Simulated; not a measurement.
# SrCl6Cr, PBE: a self-consistent calculation at fixed positions

Program: an electronic-structure code (development build), plane waves with its own PAW datasets. The cell is a known structure type with other elements put in, then strained and with its atoms displaced. It was generated, and needn't be a real material.

## Input

Lengths are in Å, energies in eV and positions fractional. Keys for the starting density, mixing and convergence are left out.

```yaml
crystal:
  lattice:
    - [4.513462, 2.508619, 2.833876]
    - [-4.740125, 2.6392, 3.066857]
    - [-0.000246, -5.313573, 3.097754]
  atoms:
    - { symbol: Sr, position: [0.493734, 0.472153, 0.501394] }
    - { symbol: Cl, position: [0.26739, 0.887085, 0.276123] }
    - { symbol: Cl, position: [0.279677, 0.24205, 0.907241] }
    - { symbol: Cl, position: [0.944423, 0.286277, 0.278432] }
    - { symbol: Cl, position: [0.72842, 0.096111, 0.750618] }
    - { symbol: Cl, position: [0.075746, 0.763693, 0.723563] }
    - { symbol: Cl, position: [0.715637, 0.748712, 0.110858] }
    - { symbol: Cr, position: [0.970145, 0.016162, 0.011566] }
kpoints:
  mp_grid: { grid: [3, 3, 3], shift: [0.0, 0.5, 0.5] }
magnetization:
  spin_polarized: false
scf:
  occupations: { method: fermi_dirac }
  lower_state_search: "off"
hamiltonian:
  pseudopotentials: { kind: paw }
  xc: pbe
basis:
  ecutwfc: 420
```

## Result

- Free energy: -13408.3804 eV per cell, -1676.0475 eV per atom (its zero depends on the PAW datasets)
- Energy extrapolated to zero smearing: -13408.2118 eV per cell
- Valence electrons: 66
- k-points at the start of the run: 14
- Spin: not polarised

Electrons near each atom are the smooth valence density's integral over a sphere (radii in Å: Sr 1.40, Cl 1.28, Cr 1.40). The spheres may overlap, only waves up to 11 Å⁻¹ are summed, and the values aren't ionic charges.

| Atom | Electrons |
|---|---|
| Sr 1 | 7.81 |
| Cl 2 | 6.15 |
| Cl 3 | 6.20 |
| Cl 4 | 6.22 |
| Cl 5 | 6.23 |
| Cl 6 | 6.16 |
| Cl 7 | 6.19 |
| Cr 8 | 13.55 |

Long-wave Fourier components of the smooth valence density, as its integral over the cell times exp(-iG·r), in electrons:

| h k l | d, Å | Re | Im |
|---|---|---|---|
| 0 1 0 | 6.084 | 13.7 | -1.85 |
| 0 0 1 | 6.040 | 11.3 | -1.28 |
| 1 0 0 | 5.745 | 11.6 | 1.10 |
| 0 1 -1 | 4.627 | 14.9 | -2.16 |
| 1 -1 0 | 4.621 | 15.3 | 1.97 |
| 1 0 -1 | 4.510 | 14.1 | 3.90 |
| 0 1 1 | 4.011 | 18.2 | 0.24 |
| 1 0 1 | 3.885 | 13.3 | 1.78 |
| 1 1 0 | 3.840 | 14.7 | 1.41 |
| 1 -1 -1 | 3.691 | 9.58 | 4.25 |
| 1 -1 1 | 3.650 | 15.1 | 3.97 |
| 1 1 -1 | 3.559 | 13.1 | -0.67 |
| 0 2 0 | 3.042 | 1.48 | 1.69 |
| 0 0 2 | 3.020 | 2.31 | -0.33 |

This state isn't known to be the ground state.
